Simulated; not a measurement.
# Pd4P4S4, r2SCAN: a self-consistent calculation at fixed positions

Program: an electronic-structure code (development build), plane waves with its own PAW datasets. The cell is a slab in vacuum. It was generated, and needn't be a real material.

## Input

Lengths are in Å, energies in eV and positions fractional. Keys for the starting density, mixing and convergence are left out.

```yaml
crystal:
  lattice:
    - [8.437473, 0.0, 0.0]
    - [-4.205266, -7.397947, 0.0]
    - [0.0, 0.0, 13.640677]
  atoms:
    - { symbol: Pd, position: [0.253679, 0.764153, 0.184839] }
    - { symbol: Pd, position: [0.752218, 0.258965, 0.18975] }
    - { symbol: Pd, position: [0.245904, 0.259263, 0.184094] }
    - { symbol: Pd, position: [0.733451, 0.742607, 0.183987] }
    - { symbol: P, position: [0.569313, 0.437523, 0.134181] }
    - { symbol: P, position: [0.922528, 0.852447, 0.022106] }
    - { symbol: P, position: [0.658434, 0.085009, 0.031943] }
    - { symbol: P, position: [0.13898, 0.351823, 0.017965] }
    - { symbol: S, position: [0.89362, 0.100424, 0.235623] }
    - { symbol: S, position: [0.206644, 0.013373, 0.074305] }
    - { symbol: S, position: [0.479835, 0.803053, 0.093205] }
    - { symbol: S, position: [0.996943, 0.502448, 0.090226] }
kpoints:
  mp_grid: { grid: [3, 3, 1], shift: [0.0, 0.5, 0.0] }
magnetization:
  spin_polarized: false
scf:
  occupations: { method: fermi_dirac }
  lower_state_search: "off"
hamiltonian:
  pseudopotentials: { kind: paw }
  xc: r2scan
basis:
  ecutwfc: 500
```

## Result

- Free energy: -34594.8169 eV per cell, -2882.9014 eV per atom (its zero depends on the PAW datasets)
- Energy extrapolated to zero smearing: -34594.6558 eV per cell
- Valence electrons: 116
- k-points at the start of the run: 5
- Spin: not polarised

Electrons near each atom are the smooth valence density's integral over a sphere (radii in Å: Pd 1.40, P 1.39, S 1.32). The spheres may overlap, only waves up to 11 Å⁻¹ are summed, and the values aren't ionic charges.

| Atom | Electrons |
|---|---|
| Pd 1 | 17.21 |
| Pd 2 | 17.19 |
| Pd 3 | 17.07 |
| Pd 4 | 17.07 |
| P 5 | 4.21 |
| P 6 | 4.07 |
| P 7 | 4.05 |
| P 8 | 3.91 |
| S 9 | 5.20 |
| S 10 | 5.19 |
| S 11 | 5.35 |
| S 12 | 5.13 |

Long-wave Fourier components of the smooth valence density, as its integral over the cell times exp(-iG·r), in electrons:

| h k l | d, Å | Re | Im |
|---|---|---|---|
| 0 0 1 | 13.641 | 60.2 | -84.8 |
| 0 1 0 | 7.398 | 4.50 | -2.33 |
| 1 0 0 | 7.335 | 4.40 | 1.68 |
| 1 -1 0 | 7.324 | -0.44 | 6.34 |
| 0 0 2 | 6.820 | -31.9 | -69.4 |
| 0 1 1 | 6.503 | 0.12 | -0.58 |
| 0 1 -1 | 6.503 | 4.59 | 2.36 |
| 1 0 1 | 6.460 | 5.13 | -2.68 |
| 1 0 -1 | 6.460 | -0.20 | -0.95 |
| 1 -1 1 | 6.452 | 3.03 | 2.02 |
| 1 -1 -1 | 6.452 | -5.10 | 1.83 |
| 0 1 2 | 5.014 | 3.54 | 4.53 |
| 0 1 -2 | 5.014 | -0.51 | 2.10 |
| 1 0 2 | 4.995 | 0.17 | -2.68 |

This state isn't known to be the ground state.
